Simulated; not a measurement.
# SrO6GeTe, a composed functional: a self-consistent calculation at fixed positions

Program: an electronic-structure code (development build), plane waves with its own PAW datasets. The cell is strained, with displaced atoms. It was generated, and needn't be a real material.

## Input

Lengths are in Å, energies in eV and positions fractional. Keys for the starting density, mixing and convergence are left out.

```yaml
crystal:
  lattice:
    - [2.61335, 4.452472, -0.043721]
    - [-2.625972, 4.459759, -0.010188]
    - [-0.035772, -0.033203, 5.27319]
  atoms:
    - { symbol: Sr, position: [0.994983, 0.007544, 0.018923] }
    - { symbol: O, position: [0.368456, 0.614202, 0.326952] }
    - { symbol: O, position: [0.00855, 0.364279, 0.281242] }
    - { symbol: O, position: [0.633634, 0.003837, 0.325907] }
    - { symbol: O, position: [0.996647, 0.612006, 0.681513] }
    - { symbol: O, position: [0.649568, 0.350971, 0.688147] }
    - { symbol: O, position: [0.396778, 0.992861, 0.664512] }
    - { symbol: Ge, position: [0.697978, 0.659979, 0.504773] }
    - { symbol: Te, position: [0.351723, 0.333246, 0.509811] }
kpoints:
  mp_grid: { grid: [4, 4, 4], shift: [0.5, 0.0, 0.5] }
magnetization:
  spin_polarized: false
scf:
  occupations: { method: fermi_dirac }
  lower_state_search: "off"
hamiltonian:
  pseudopotentials: { kind: paw }
  xc: { exchange: r2scan, correlation: pbesol }
basis:
  ecutwfc: 500
```

## Result

- Free energy: -18294.9065 eV per cell, -2032.7674 eV per atom (its zero depends on the PAW datasets)
- Energy extrapolated to zero smearing: -18294.9065 eV per cell
- Valence electrons: 76
- k-points at the start of the run: 32
- Spin: not polarised

Electrons near each atom are the smooth valence density's integral over a sphere (radii in Å: Sr 1.40, O 0.95, Ge 1.40, Te 1.40). The spheres may overlap, only waves up to 11 Å⁻¹ are summed, and the values aren't ionic charges.

| Atom | Electrons |
|---|---|
| Sr 1 | 8.04 |
| O 2 | 5.91 |
| O 3 | 5.77 |
| O 4 | 5.90 |
| O 5 | 5.94 |
| O 6 | 5.89 |
| O 7 | 5.90 |
| Ge 8 | 14.47 |
| Te 9 | 15.79 |

Long-wave Fourier components of the smooth valence density, as the integral over the cell of the density times exp(-iG·r), in electrons:

| h k l | d, Å | Re | Im |
|---|---|---|---|
| 0 0 1 | 5.273 | -30.7 | -0.17 |
| 0 1 0 | 4.522 | -9.31 | -2.35 |
| 1 0 0 | 4.511 | -7.87 | 2.39 |
| 1 1 0 | 4.456 | -9.88 | 2.68 |
| 1 0 -1 | 3.458 | 18.9 | 0.37 |
| 0 1 1 | 3.441 | 15.9 | -1.60 |
| 1 1 -1 | 3.424 | 17.1 | -1.05 |
| 0 1 -1 | 3.424 | 15.9 | 0.14 |
| 1 0 1 | 3.398 | 16.3 | -2.95 |
| 1 1 1 | 3.383 | 16.9 | -3.67 |
| 0 0 2 | 2.636 | 4.61 | -3.75 |
| 1 -1 0 | 2.619 | 7.41 | -1.38 |
| 1 2 0 | 2.587 | 9.40 | -2.62 |
| 2 1 0 | 2.581 | 9.06 | -5.08 |

This state isn't known to be the ground state.
